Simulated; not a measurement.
# TmO6Ba2Re, PBE: a self-consistent calculation at fixed positions

Program: an electronic-structure code (development build), plane waves with its own PAW datasets. The cell is a known structure type with other elements put in, then strained and with its atoms displaced. It was generated, and needn't be a real material.

## Input

Lengths are in Å, energies in eV and positions fractional. Keys for the starting density, mixing and convergence are left out.

```yaml
crystal:
  lattice:
    - [-0.001289, 4.193284, 4.208476]
    - [4.245526, -0.013399, 4.220586]
    - [4.20488, 4.164747, 0.027247]
  atoms:
    - { symbol: Tm, position: [0.509317, 0.477776, 0.495055], spin: 2.0 }
    - { symbol: O, position: [0.760349, 0.228695, 0.243551] }
    - { symbol: O, position: [0.238696, 0.767165, 0.245229] }
    - { symbol: O, position: [0.2207, 0.740731, 0.753417] }
    - { symbol: O, position: [0.741245, 0.23892, 0.748646] }
    - { symbol: O, position: [0.246617, 0.238003, 0.741347] }
    - { symbol: O, position: [0.750878, 0.740007, 0.268438] }
    - { symbol: Ba, position: [0.24894, 0.263101, 0.23712] }
    - { symbol: Ba, position: [0.749154, 0.742469, 0.745495] }
    - { symbol: Re, position: [0.979521, 0.006654, 0.008715], spin: -2.0 }
kpoints:
  mp_grid: { grid: [4, 4, 4], shift: [0.5, 0.0, 0.0] }
magnetization:
  spin_polarized: true
scf:
  occupations: { method: fermi_dirac }
hamiltonian:
  pseudopotentials: { kind: paw }
  xc: pbe
basis:
  ecutwfc: 420
```

## Result

- Free energy: -39092.9630 eV per cell, -3909.2963 eV per atom (its zero depends on the PAW datasets)
- Energy extrapolated to zero smearing: -39092.8572 eV per cell
- Valence electrons: 94
- k-points at the start of the run: 32
- Spin: collinear
- Total spin moment of the cell: about 0.1 μB

Electrons near each atom are the smooth valence density's integral over a sphere (radii in Å: Tm 1.40, O 0.95, Ba 1.40, Re 1.40). The spheres may overlap, only waves up to 11 Å⁻¹ are summed, and the values aren't ionic charges. The spin moments are the program's own, from other spheres that don't overlap.

| Atom | Electrons | Spin moment, μB |
|---|---|---|
| Tm 1 | 21.46 | 1.74 |
| O 2 | 5.74 | -0.04 |
| O 3 | 5.66 | -0.02 |
| O 4 | 5.62 | 0.00 |
| O 5 | 5.70 | -0.01 |
| O 6 | 5.67 | -0.03 |
| O 7 | 5.67 | -0.03 |
| Ba 8 | 7.36 | -0.01 |
| Ba 9 | 7.37 | -0.01 |
| Re 10 | 13.71 | -0.79 |

Long-wave Fourier components of the smooth valence density, as its integral over the cell times exp(-iG·r), in electrons:

| h k l | d, Å | Re | Im |
|---|---|---|---|
| 0 1 0 | 4.880 | -7.09 | -3.03 |
| 1 0 0 | 4.861 | -6.35 | 2.58 |
| 1 1 1 | 4.859 | -7.54 | -1.80 |
| 0 0 1 | 4.817 | -8.07 | -1.09 |
| 0 1 1 | 4.226 | 28.2 | 0.99 |
| 1 1 0 | 4.201 | 28.2 | 3.82 |
| 1 0 1 | 4.186 | 28.3 | -0.78 |
| 1 2 1 | 2.993 | 21.2 | 1.03 |
| 1 -1 0 | 2.989 | 21.1 | -2.55 |
| 2 1 1 | 2.970 | 20.9 | 2.80 |
| 1 0 -1 | 2.965 | 21.2 | -0.68 |
| 0 1 -1 | 2.959 | 21.1 | 1.55 |
| 1 1 2 | 2.959 | 21.0 | 0.53 |
| 0 2 1 | 2.557 | -5.12 | -5.41 |

This state isn't known to be the ground state. An open f shell has many self-consistent states, and a run often ends in a higher one.
